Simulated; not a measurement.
# AuDy2Si4Al6, PBE: a self-consistent calculation at fixed positions

Program: an electronic-structure code (development build), plane waves with its own PAW datasets. The cell is a slab in vacuum. It was generated, and needn't be a real material.

## Input

Lengths are in Å, energies in eV and positions fractional. Keys for the starting density, mixing and convergence are left out.

```yaml
crystal:
  lattice:
    - [16.963716, 0.0, 0.0]
    - [0.476018, -4.139411, 0.0]
    - [0.0, 0.0, 15.610558]
  atoms:
    - { symbol: Au, position: [0.013764, 0.807632, 0.07515] }
    - { symbol: Dy, position: [0.304746, 0.115979, 0.202644] }
    - { symbol: Dy, position: [0.68596, 0.929456, 0.210382] }
    - { symbol: Si, position: [0.40067, 0.613462, 0.119865] }
    - { symbol: Si, position: [0.591496, 0.051154, 0.045231] }
    - { symbol: Si, position: [0.191994, 0.188153, 0.025589] }
    - { symbol: Si, position: [0.780031, 0.48319, 0.153488] }
    - { symbol: Al, position: [0.049157, 0.315296, 0.011514] }
    - { symbol: Al, position: [0.94722, 0.390335, 0.164008] }
    - { symbol: Al, position: [0.153524, 0.764035, 0.100398] }
    - { symbol: Al, position: [0.828174, 0.919603, 0.073495] }
    - { symbol: Al, position: [0.417115, 0.155227, 0.025666] }
    - { symbol: Al, position: [0.542556, 0.527661, 0.136941] }
kpoints:
  mp_grid: { grid: [1, 4, 1], shift: [0.0, 0.5, 0.0] }
magnetization:
  spin_polarized: false
scf:
  occupations: { method: fermi_dirac }
  lower_state_search: "off"
hamiltonian:
  pseudopotentials: { kind: paw }
  xc: pbe
basis:
  ecutwfc: 420
```

## Result

- Free energy: -40113.1230 eV per cell, -3085.6248 eV per atom (its zero depends on the PAW datasets)
- Energy extrapolated to zero smearing: -40112.2064 eV per cell
- Valence electrons: 93
- k-points at the start of the run: 2
- Spin: not polarised

Electrons near each atom are the smooth valence density's integral over a sphere (radii in Å: Au 1.40, Dy 1.40, Si 1.40, Al 1.40). The spheres may overlap, only waves up to 11 Å⁻¹ are summed, and the values aren't ionic charges.

| Atom | Electrons |
|---|---|
| Au 1 | 18.12 |
| Dy 2 | 17.84 |
| Dy 3 | 17.97 |
| Si 4 | 3.35 |
| Si 5 | 2.93 |
| Si 6 | 3.22 |
| Si 7 | 3.35 |
| Al 8 | 2.32 |
| Al 9 | 1.79 |
| Al 10 | 2.21 |
| Al 11 | 1.83 |
| Al 12 | 1.82 |
| Al 13 | 1.99 |

Long-wave Fourier components of the smooth valence density, as its integral over the cell times exp(-iG·r), in electrons:

| h k l | d, Å | Re | Im |
|---|---|---|---|
| 1 0 0 | 16.853 | 3.22 | -2.41 |
| 0 0 1 | 15.611 | 53.6 | -61.6 |
| 1 0 1 | 11.452 | 12.6 | 1.50 |
| 1 0 -1 | 11.452 | 9.71 | -9.99 |
| 2 0 0 | 8.426 | -7.77 | -4.91 |
| 0 0 2 | 7.805 | -10.6 | -52.6 |
| 2 0 1 | 7.415 | 8.31 | 13.0 |
| 2 0 -1 | 7.415 | 10.2 | -21.2 |
| 1 0 2 | 7.082 | 19.2 | -11.0 |
| 1 0 -2 | 7.082 | 21.5 | -0.26 |
| 2 0 2 | 5.726 | 31.0 | -3.85 |
| 2 0 -2 | 5.726 | 31.8 | -3.44 |
| 3 0 0 | 5.618 | 40.5 | -3.67 |
| 3 0 1 | 5.286 | 16.7 | -37.1 |

This state isn't known to be the ground state.
